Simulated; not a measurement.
# LiIrF6, r2SCAN: a self-consistent calculation at fixed positions

Program: an electronic-structure code (development build), plane waves with its own PAW datasets. The cell is strained, with displaced atoms. It was generated, and needn't be a real material.

## Input

Lengths are in Å, energies in eV and positions fractional. Keys for the starting density, mixing and convergence are left out.

```yaml
crystal:
  lattice:
    - [2.496607, 4.339375, 0.022795]
    - [-2.537228, 4.362828, 0.062634]
    - [-2.559438, 1.506351, 4.608344]
  atoms:
    - { symbol: Li, position: [0.521687, 0.928964, 0.552102] }
    - { symbol: Ir, position: [0.999694, 0.997784, 0.00822] }
    - { symbol: F, position: [0.194877, 0.15299, 0.786839] }
    - { symbol: F, position: [0.603927, 0.401483, 0.746947] }
    - { symbol: F, position: [0.873621, 0.926258, 0.759395] }
    - { symbol: F, position: [0.809832, 0.863075, 0.246729] }
    - { symbol: F, position: [0.366398, 0.508685, 0.283748] }
    - { symbol: F, position: [0.107422, 0.13723, 0.225861] }
kpoints:
  mp_grid: { grid: [4, 5, 4], shift: [0.5, 0.5, 0.5] }
magnetization:
  spin_polarized: false
scf:
  occupations: { method: fermi_dirac }
  lower_state_search: "off"
hamiltonian:
  pseudopotentials: { kind: paw }
  xc: r2scan
basis:
  ecutwfc: 500
```

## Result

- Free energy: -17008.2766 eV per cell, -2126.0346 eV per atom (its zero depends on the PAW datasets)
- Energy extrapolated to zero smearing: -17008.1451 eV per cell
- Valence electrons: 62
- k-points at the start of the run: 40
- Spin: not polarised

Electrons near each atom are the smooth valence density's integral over a sphere (radii in Å: Li 1.40, Ir 1.40, F 0.96). The spheres may overlap, only waves up to 11 Å⁻¹ are summed, and the values aren't ionic charges.

| Atom | Electrons |
|---|---|
| Li 1 | 2.67 |
| Ir 2 | 18.51 |
| F 3 | 6.92 |
| F 4 | 6.82 |
| F 5 | 6.87 |
| F 6 | 6.93 |
| F 7 | 6.75 |
| F 8 | 6.80 |

Long-wave Fourier components of the smooth valence density, as the integral over the cell of the density times exp(-iG·r), in electrons:

| h k l | d, Å | Re | Im |
|---|---|---|---|
| 0 0 1 | 4.573 | 12.2 | -0.01 |
| 0 1 1 | 4.196 | 19.4 | -0.35 |
| 1 0 0 | 4.133 | 14.5 | -0.13 |
| 1 1 0 | 4.124 | 16.5 | 3.86 |
| 1 1 1 | 3.707 | 14.3 | 0.02 |
| 1 0 -1 | 3.674 | 20.6 | 1.84 |
| 0 1 0 | 3.650 | 18.5 | -4.41 |
| 0 1 2 | 2.730 | 5.91 | 1.68 |
| 1 0 1 | 2.686 | 7.99 | -3.01 |
| 1 1 -1 | 2.668 | 6.19 | -2.97 |
| 1 2 1 | 2.523 | 0.97 | 3.39 |
| 1 -1 -1 | 2.517 | 0.48 | 0.87 |
| 2 1 0 | 2.503 | -8.54 | -0.12 |
| 1 1 2 | 2.341 | -0.19 | -3.39 |

This state isn't known to be the ground state.
